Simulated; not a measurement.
# Lu4Si8Ru4, PBE: a self-consistent calculation at fixed positions

Program: an electronic-structure code (development build), plane waves with its own PAW datasets. The cell is a known structure type with other elements put in, at an estimated volume. It was generated, and needn't be a real material.

## Input

Lengths are in Å, energies in eV and positions fractional. Keys for the starting density, mixing and convergence are left out.

```yaml
crystal:
  lattice:
    - [0.0, 8.24856, 0.0]
    - [4.010027, 0.0, 0.0]
    - [2.005013, 4.12428, -7.71257]
  atoms:
    - { symbol: Lu, position: [0.7966, 0.2966, 0.4068] }
    - { symbol: Lu, position: [0.2034, 0.7034, 0.5932] }
    - { symbol: Lu, position: [0.76146, 0.5, 0.0] }
    - { symbol: Lu, position: [0.23854, 0.5, 0.0] }
    - { symbol: Si, position: [0.92278, 0.92278, 0.15444] }
    - { symbol: Si, position: [0.07722, 0.07722, 0.84556] }
    - { symbol: Si, position: [0.46061, 0.30345, 0.3931] }
    - { symbol: Si, position: [0.14629, 0.30345, 0.3931] }
    - { symbol: Si, position: [0.53939, 0.69655, 0.6069] }
    - { symbol: Si, position: [0.85371, 0.69655, 0.6069] }
    - { symbol: Si, position: [0.57946, 0.07946, 0.84108] }
    - { symbol: Si, position: [0.42054, 0.92054, 0.15892] }
    - { symbol: Ru, position: [0.39578, 0.1474, 0.7052] }
    - { symbol: Ru, position: [0.89902, 0.1474, 0.7052] }
    - { symbol: Ru, position: [0.60422, 0.8526, 0.2948] }
    - { symbol: Ru, position: [0.10098, 0.8526, 0.2948] }
kpoints:
  mp_grid: { grid: [3, 5, 3], shift: [0.0, 0.5, 0.0] }
magnetization:
  spin_polarized: false
scf:
  occupations: { method: fermi_dirac, width: 0.1334 }
  lower_state_search: "off"
hamiltonian:
  pseudopotentials: { kind: paw }
  xc: pbe
basis:
  ecutwfc: 420
```

## Result

- Free energy: -87540.7980 eV per cell, -5471.2999 eV per atom (its zero depends on the PAW datasets)
- Energy extrapolated to zero smearing: -87540.5274 eV per cell
- Valence electrons: 196
- k-points at the start of the run: 16
- Spin: not polarised

Electrons near each atom are the smooth valence density's integral over a sphere (radii in Å: Lu 1.40, Si 1.40, Ru 1.40). The spheres may overlap, only waves up to 11 Å⁻¹ are summed, and the values aren't ionic charges.

| Atom | Electrons |
|---|---|
| Lu 1 | 23.20 |
| Lu 2 | 23.20 |
| Lu 3 | 22.87 |
| Lu 4 | 22.87 |
| Si 5 | 3.93 |
| Si 6 | 3.93 |
| Si 7 | 3.97 |
| Si 8 | 3.97 |
| Si 9 | 3.97 |
| Si 10 | 3.97 |
| Si 11 | 3.65 |
| Si 12 | 3.65 |
| Ru 13 | 15.82 |
| Ru 14 | 15.82 |
| Ru 15 | 15.82 |
| Ru 16 | 15.82 |

Long-wave Fourier components of the smooth valence density, as its integral over the cell times exp(-iG·r), in electrons:

| h k l | d, Å | Re | Im |
|---|---|---|---|
| 0 0 1 | 7.713 | -11.8 | 0.00 |
| 1 0 0 | 7.274 | 14.8 | 0.00 |
| 1 0 1 | 7.274 | 14.8 | 0.00 |
| 1 0 2 | 4.363 | -24.8 | 0.00 |
| 1 0 -1 | 4.363 | -24.8 | 0.00 |
| 2 0 1 | 4.124 | -43.2 | 0.00 |
| 0 1 0 | 3.881 | -17.8 | 0.00 |
| 0 1 1 | 3.881 | -17.8 | 0.00 |
| 0 0 2 | 3.856 | 13.2 | 0.00 |
| 2 0 0 | 3.637 | -51.0 | 0.00 |
| 2 0 2 | 3.637 | -51.0 | 0.00 |
| 1 1 1 | 3.606 | -36.5 | 0.00 |
| 1 -1 0 | 3.606 | -36.5 | 0.00 |
| 1 1 0 | 3.267 | 25.1 | 0.00 |

This state isn't known to be the ground state.
